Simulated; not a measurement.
# LaRh2Ge2, a composed functional: a self-consistent calculation at fixed positions

Program: an electronic-structure code (development build), plane waves with its own PAW datasets. The cell is a known structure type with other elements put in, at an estimated volume. It was generated, and needn't be a real material.

## Input

Lengths are in Å, energies in eV and positions fractional. Keys for the starting density, mixing and convergence are left out.

```yaml
crystal:
  lattice:
    - [0.0, 4.187222, 0.0]
    - [4.187222, 0.0, 0.0]
    - [2.093611, 2.093611, -5.219342]
  atoms:
    - { symbol: La, position: [0.0, 0.0, 0.0] }
    - { symbol: Rh, position: [0.75, 0.25, 0.5] }
    - { symbol: Rh, position: [0.25, 0.75, 0.5] }
    - { symbol: Ge, position: [0.375, 0.375, 0.25] }
    - { symbol: Ge, position: [0.625, 0.625, 0.75] }
kpoints:
  mp_grid: { grid: [5, 5, 4], shift: [0.0, 0.0, 0.5] }
magnetization:
  spin_polarized: false
scf:
  occupations: { method: cold, width: 0.0918 }
  lower_state_search: "off"
hamiltonian:
  pseudopotentials: { kind: paw }
  xc: { exchange: r2scan, correlation: pbesol }
basis:
  ecutwfc: 500
```

## Result

- Free energy: -27742.4905 eV per cell, -5548.4981 eV per atom (its zero depends on the PAW datasets)
- Energy extrapolated to zero smearing: -27742.4897 eV per cell
- Valence electrons: 73
- k-points at the start of the run: 30
- Spin: not polarised

Electrons near each atom are the smooth valence density's integral over a sphere (radii in Å: La 1.40, Rh 1.40, Ge 1.40). The spheres may overlap, only waves up to 11 Å⁻¹ are summed, and the values aren't ionic charges.

| Atom | Electrons |
|---|---|
| La 1 | 8.21 |
| Rh 2 | 16.50 |
| Rh 3 | 16.50 |
| Ge 4 | 13.42 |
| Ge 5 | 13.42 |

Long-wave Fourier components of the smooth valence density, as its integral over the cell times exp(-iG·r), in electrons:

| h k l | d, Å | Re | Im |
|---|---|---|---|
| 0 0 1 | 5.219 | -21.4 | 0.00 |
| 0 1 0 | 3.886 | -9.84 | 0.00 |
| 0 1 1 | 3.886 | -9.83 | 0.00 |
| 1 0 0 | 3.886 | -9.84 | 0.00 |
| 1 0 1 | 3.886 | -9.83 | 0.00 |
| 1 1 1 | 2.961 | 1.76 | 0.00 |
| 1 -1 0 | 2.961 | 1.76 | 0.00 |
| 0 1 2 | 2.676 | 16.0 | 0.00 |
| 0 1 -1 | 2.676 | 16.0 | 0.00 |
| 1 0 2 | 2.676 | 16.0 | 0.00 |
| 1 0 -1 | 2.676 | 16.0 | 0.00 |
| 0 0 2 | 2.610 | 3.80 | 0.00 |
| 1 1 0 | 2.575 | 21.5 | 0.00 |
| 1 1 2 | 2.575 | 21.5 | 0.00 |

This state isn't known to be the ground state.
